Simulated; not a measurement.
# Se2Bi4O4, r2SCAN: a self-consistent calculation at fixed positions

Program: an electronic-structure code (development build), plane waves with its own PAW datasets. The cell is strained, with displaced atoms. It was generated, and needn't be a real material.

## Input

Lengths are in Å, energies in eV and positions fractional. Keys for the starting density, mixing and convergence are left out.

```yaml
crystal:
  lattice:
    - [-1.962019, 1.965319, 6.089004]
    - [3.89245, -0.012633, -0.006039]
    - [-0.025266, 7.796877, 0.012468]
  atoms:
    - { symbol: Se, position: [0.979414, 0.985883, 0.011211] }
    - { symbol: Se, position: [0.00053, 0.999316, 0.504974] }
    - { symbol: Bi, position: [0.713948, 0.347956, 0.315739] }
    - { symbol: Bi, position: [0.697534, 0.341933, 0.831266] }
    - { symbol: Bi, position: [0.29573, 0.65598, 0.179863] }
    - { symbol: Bi, position: [0.287915, 0.640822, 0.669201] }
    - { symbol: O, position: [0.986402, 0.99606, 0.254196] }
    - { symbol: O, position: [0.005897, 0.018783, 0.750905] }
    - { symbol: O, position: [0.990377, 0.480349, 0.012192] }
    - { symbol: O, position: [0.985461, 0.495109, 0.517617] }
kpoints:
  mp_grid: { grid: [3, 5, 3], shift: [0.0, 0.0, 0.0] }
magnetization:
  spin_polarized: false
scf:
  occupations: { method: fermi_dirac }
  lower_state_search: "off"
hamiltonian:
  pseudopotentials: { kind: paw }
  xc: r2scan
basis:
  ecutwfc: 500
```

## Result

- Free energy: -62862.1079 eV per cell, -6286.2108 eV per atom (its zero depends on the PAW datasets)
- Energy extrapolated to zero smearing: -62862.0405 eV per cell
- Valence electrons: 116
- k-points at the start of the run: 23
- Spin: not polarised

Electrons near each atom are the smooth valence density's integral over a sphere (radii in Å: Se 1.40, Bi 1.40, O 0.95). The spheres may overlap, only waves up to 11 Å⁻¹ are summed, and the values aren't ionic charges.

| Atom | Electrons |
|---|---|
| Se 1 | 15.72 |
| Se 2 | 15.67 |
| Bi 3 | 12.63 |
| Bi 4 | 12.62 |
| Bi 5 | 12.62 |
| Bi 6 | 12.61 |
| O 7 | 5.76 |
| O 8 | 5.74 |
| O 9 | 5.75 |
| O 10 | 5.74 |

Long-wave Fourier components of the smooth valence density, as the integral over the cell of the density times exp(-iG·r), in electrons:

| h k l | d, Å | Re | Im |
|---|---|---|---|
| 0 0 1 | 7.418 | 0.25 | -1.35 |
| 1 0 0 | 6.083 | 37.1 | 2.74 |
| 1 0 1 | 5.630 | 0.20 | 2.63 |
| 1 0 -1 | 4.122 | -2.15 | 3.42 |
| 1 0 2 | 3.716 | 0.81 | -2.42 |
| 1 -1 0 | 3.711 | 0.31 | 1.42 |
| 0 0 2 | 3.709 | 1.53 | -4.25 |
| 0 1 0 | 3.704 | 2.28 | -0.53 |
| 1 -1 1 | 3.458 | -0.23 | 0.32 |
| 0 1 1 | 3.438 | 1.42 | -0.98 |
| 0 1 -1 | 3.202 | -1.03 | 0.27 |
| 1 -1 -1 | 3.195 | -0.29 | -0.57 |
| 2 0 1 | 3.179 | 3.10 | 2.36 |
| 2 0 0 | 3.041 | 11.6 | 4.06 |

This state isn't known to be the ground state.
